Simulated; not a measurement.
# Pt6Rb2Ag, PBE: a self-consistent calculation at fixed positions

Program: an electronic-structure code (development build), plane waves with its own PAW datasets. The cell is a known structure type with other elements put in, at an estimated volume. It was generated, and needn't be a real material.

## Input

Lengths are in Å, energies in eV and positions fractional. Keys for the starting density, mixing and convergence are left out.

```yaml
crystal:
  lattice:
    - [6.525595, 0.0, 0.0]
    - [-3.262798, 5.651335, 0.0]
    - [0.0, 0.0, 5.106066]
  atoms:
    - { symbol: Pt, position: [0.167, 0.833, 0.206] }
    - { symbol: Pt, position: [0.167, 0.334, 0.206] }
    - { symbol: Pt, position: [0.666, 0.833, 0.206] }
    - { symbol: Pt, position: [0.833, 0.167, 0.794] }
    - { symbol: Pt, position: [0.334, 0.167, 0.794] }
    - { symbol: Pt, position: [0.833, 0.666, 0.794] }
    - { symbol: Rb, position: [0.3333, 0.6667, 0.691] }
    - { symbol: Rb, position: [0.6667, 0.3333, 0.309] }
    - { symbol: Ag, position: [0.0, 0.0, 0.0] }
kpoints:
  mp_grid: { grid: [3, 3, 4], shift: [0.0, 0.0, 0.5] }
magnetization:
  spin_polarized: false
scf:
  occupations: { method: gaussian, width: 0.0253 }
  lower_state_search: "off"
hamiltonian:
  pseudopotentials: { kind: paw }
  xc: pbe
basis:
  ecutwfc: 420
```

## Result

- Free energy: -89245.6202 eV per cell, -9916.1800 eV per atom (its zero depends on the PAW datasets)
- Energy extrapolated to zero smearing: -89245.6188 eV per cell
- Valence electrons: 145
- k-points at the start of the run: 12
- Spin: not polarised

Electrons near each atom are the smooth valence density's integral over a sphere (radii in Å: Pt 1.40, Rb 1.40, Ag 1.40). The spheres may overlap, only waves up to 11 Å⁻¹ are summed, and the values aren't ionic charges.

| Atom | Electrons |
|---|---|
| Pt 1 | 17.09 |
| Pt 2 | 17.09 |
| Pt 3 | 17.09 |
| Pt 4 | 17.09 |
| Pt 5 | 17.09 |
| Pt 6 | 17.09 |
| Rb 7 | 7.59 |
| Rb 8 | 7.59 |
| Ag 9 | 20.81 |

Long-wave Fourier components of the smooth valence density, as its integral over the cell times exp(-iG·r), in electrons:

| h k l | d, Å | Re | Im |
|---|---|---|---|
| 0 1 0 | 5.651 | 24.9 | 0.00 |
| 1 0 0 | 5.651 | 24.9 | 0.00 |
| 1 -1 0 | 5.651 | 24.9 | 0.00 |
| 0 0 1 | 5.106 | 36.0 | 0.00 |
| 0 1 1 | 3.789 | 32.7 | 0.00 |
| 0 1 -1 | 3.789 | 6.73 | 0.00 |
| 1 0 1 | 3.789 | 6.73 | 0.00 |
| 1 0 -1 | 3.789 | 32.7 | 0.00 |
| 1 -1 1 | 3.789 | 32.7 | 0.00 |
| 1 -1 -1 | 3.789 | 6.73 | 0.00 |
| 1 1 0 | 3.263 | -0.95 | 0.00 |
| 1 -2 0 | 3.263 | -0.95 | 0.00 |
| 2 -1 0 | 3.263 | -0.95 | 0.00 |
| 0 2 0 | 2.826 | -22.6 | 0.00 |

This state isn't known to be the ground state.
